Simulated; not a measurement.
# Cd2Se8Ge2K2, a composed functional: a self-consistent calculation at fixed positions

Program: an electronic-structure code (development build), plane waves with its own PAW datasets. The cell is a known structure type with other elements put in, at an estimated volume. It was generated, and needn't be a real material.

## Input

Lengths are in Å, energies in eV and positions fractional. Keys for the starting density, mixing and convergence are left out.

```yaml
crystal:
  lattice:
    - [6.719866, 0.0, 0.0]
    - [0.0, 6.9375, 0.0]
    - [-2.779742, 0.0, 8.442209]
  atoms:
    - { symbol: Cd, position: [0.26828, 0.29671, 0.44717] }
    - { symbol: Cd, position: [0.73172, 0.79671, 0.55283] }
    - { symbol: Se, position: [0.4918, 0.0366, 0.7121] }
    - { symbol: Se, position: [0.5082, 0.5366, 0.2879] }
    - { symbol: Se, position: [0.5356, 0.5204, 0.7271] }
    - { symbol: Se, position: [0.4644, 0.0204, 0.2729] }
    - { symbol: Ge, position: [0.2825, 0.7623, 0.6787] }
    - { symbol: Ge, position: [0.7175, 0.2623, 0.3213] }
    - { symbol: Se, position: [0.9173, 0.26, 0.154] }
    - { symbol: Se, position: [0.0827, 0.76, 0.846] }
    - { symbol: Se, position: [0.07, 0.7017, 0.4205] }
    - { symbol: Se, position: [0.93, 0.2017, 0.5795] }
    - { symbol: K, position: [0.7537, 0.7864, 0.0623] }
    - { symbol: K, position: [0.2463, 0.2864, 0.9377] }
kpoints:
  mp_grid: { grid: [3, 3, 2], shift: [0.0, 0.0, 0.5] }
magnetization:
  spin_polarized: false
scf:
  occupations: { method: fermi_dirac }
  lower_state_search: "off"
hamiltonian:
  pseudopotentials: { kind: paw }
  xc:
    exchange: { pbe: { weight: 1.0, kappa: 0.693, mu: 0.2447 } }
    correlation: lda
basis:
  ecutwfc: 420
```

## Result

- Free energy: -72608.6173 eV per cell, -5186.3298 eV per atom (its zero depends on the PAW datasets)
- Energy extrapolated to zero smearing: -72608.4522 eV per cell
- Valence electrons: 214
- k-points at the start of the run: 6
- Spin: not polarised

Electrons near each atom are the smooth valence density's integral over a sphere (radii in Å: Cd 1.40, Se 1.40, Ge 1.40, K 1.40). The spheres may overlap, only waves up to 11 Å⁻¹ are summed, and the values aren't ionic charges.

| Atom | Electrons |
|---|---|
| Cd 1 | 18.52 |
| Cd 2 | 18.52 |
| Se 3 | 15.01 |
| Se 4 | 15.01 |
| Se 5 | 15.01 |
| Se 6 | 15.01 |
| Ge 7 | 13.31 |
| Ge 8 | 13.31 |
| Se 9 | 15.06 |
| Se 10 | 15.06 |
| Se 11 | 15.02 |
| Se 12 | 15.02 |
| K 13 | 7.81 |
| K 14 | 7.81 |

Long-wave Fourier components of the smooth valence density, as its integral over the cell times exp(-iG·r), in electrons:

| h k l | d, Å | Re | Im |
|---|---|---|---|
| 0 0 1 | 8.442 | -52.8 | 0.00 |
| 1 0 0 | 6.383 | -14.6 | 0.00 |
| 1 0 -1 | 6.089 | -8.66 | 0.00 |
| 0 1 1 | 5.360 | -34.8 | 8.13 |
| 0 1 -1 | 5.360 | 34.8 | -8.13 |
| 1 1 0 | 4.697 | 1.26 | 6.15 |
| 1 -1 0 | 4.697 | -1.26 | 6.15 |
| 1 1 -1 | 4.577 | 11.3 | -12.0 |
| 1 -1 -1 | 4.577 | -11.3 | -12.0 |
| 1 0 1 | 4.464 | 23.3 | 0.00 |
| 0 0 2 | 4.221 | -22.9 | 0.00 |
| 1 0 -2 | 4.172 | 18.2 | 0.00 |
| 1 1 1 | 3.754 | 1.20 | -3.29 |
| 1 -1 1 | 3.754 | -1.20 | -3.29 |

This state isn't known to be the ground state.
